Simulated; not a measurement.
# In4As4Ca2, r2SCAN: a self-consistent calculation at fixed positions

Program: an electronic-structure code (development build), plane waves with its own PAW datasets. The cell is strained, with displaced atoms. It was generated, and needn't be a real material.

## Input

Lengths are in Å, energies in eV and positions fractional. Keys for the starting density, mixing and convergence are left out.

```yaml
crystal:
  lattice:
    - [4.297441, 0.000422, -0.000534]
    - [-2.148355, 3.72189, 0.001423]
    - [-0.00228, 0.005703, 18.357804]
  atoms:
    - { symbol: In, position: [0.354952, 0.669219, 0.182232] }
    - { symbol: In, position: [0.729838, 0.45369, 0.6656] }
    - { symbol: In, position: [0.334442, 0.689484, 0.324889] }
    - { symbol: In, position: [0.708607, 0.354147, 0.836415] }
    - { symbol: As, position: [0.299117, 0.631135, 0.610625] }
    - { symbol: As, position: [0.691122, 0.301558, 0.098048] }
    - { symbol: As, position: [0.302484, 0.608094, 0.885579] }
    - { symbol: As, position: [0.611745, 0.250575, 0.406395] }
    - { symbol: Ca, position: [0.035287, 0.006668, 0.99989] }
    - { symbol: Ca, position: [0.009064, 0.028845, 0.511666] }
kpoints:
  mp_grid: { grid: [5, 5, 1], shift: [0.0, 0.0, 0.0] }
magnetization:
  spin_polarized: false
scf:
  occupations: { method: cold, width: 0.298 }
  lower_state_search: "off"
hamiltonian:
  pseudopotentials: { kind: paw }
  xc: r2scan
basis:
  ecutwfc: 500
```

## Result

- Free energy: -45554.0204 eV per cell, -4555.4020 eV per atom (its zero depends on the PAW datasets)
- Energy extrapolated to zero smearing: -45554.0253 eV per cell
- Valence electrons: 132
- k-points at the start of the run: 13
- Spin: not polarised

Electrons near each atom are the smooth valence density's integral over a sphere (radii in Å: In 1.40, As 1.40, Ca 1.40). The spheres may overlap, only waves up to 11 Å⁻¹ are summed, and the values aren't ionic charges.

| Atom | Electrons |
|---|---|
| In 1 | 11.35 |
| In 2 | 11.52 |
| In 3 | 11.40 |
| In 4 | 11.49 |
| As 5 | 14.30 |
| As 6 | 14.03 |
| As 7 | 14.24 |
| As 8 | 14.06 |
| Ca 9 | 8.33 |
| Ca 10 | 8.38 |

Long-wave Fourier components of the smooth valence density, as its integral over the cell times exp(-iG·r), in electrons:

| h k l | d, Å | Re | Im |
|---|---|---|---|
| 0 0 1 | 18.358 | -0.82 | 2.13 |
| 0 0 2 | 9.179 | 6.26 | -0.67 |
| 0 0 3 | 6.119 | -1.39 | 4.23 |
| 0 0 4 | 4.590 | -43.0 | -1.56 |
| 1 0 0 | 3.722 | -20.7 | -2.95 |
| 0 1 0 | 3.722 | -29.1 | -1.93 |
| 1 -1 0 | 3.721 | -28.9 | 3.81 |
| 0 0 5 | 3.672 | 1.47 | -14.1 |
| 0 1 1 | 3.648 | -2.51 | -15.5 |
| 1 0 1 | 3.648 | -0.69 | 11.2 |
| 1 0 -1 | 3.648 | 6.28 | -6.64 |
| 1 -1 -1 | 3.648 | -5.18 | -4.73 |
| 0 1 -1 | 3.647 | -2.23 | 10.9 |
| 1 -1 1 | 3.647 | 3.70 | 6.23 |

This state isn't known to be the ground state.
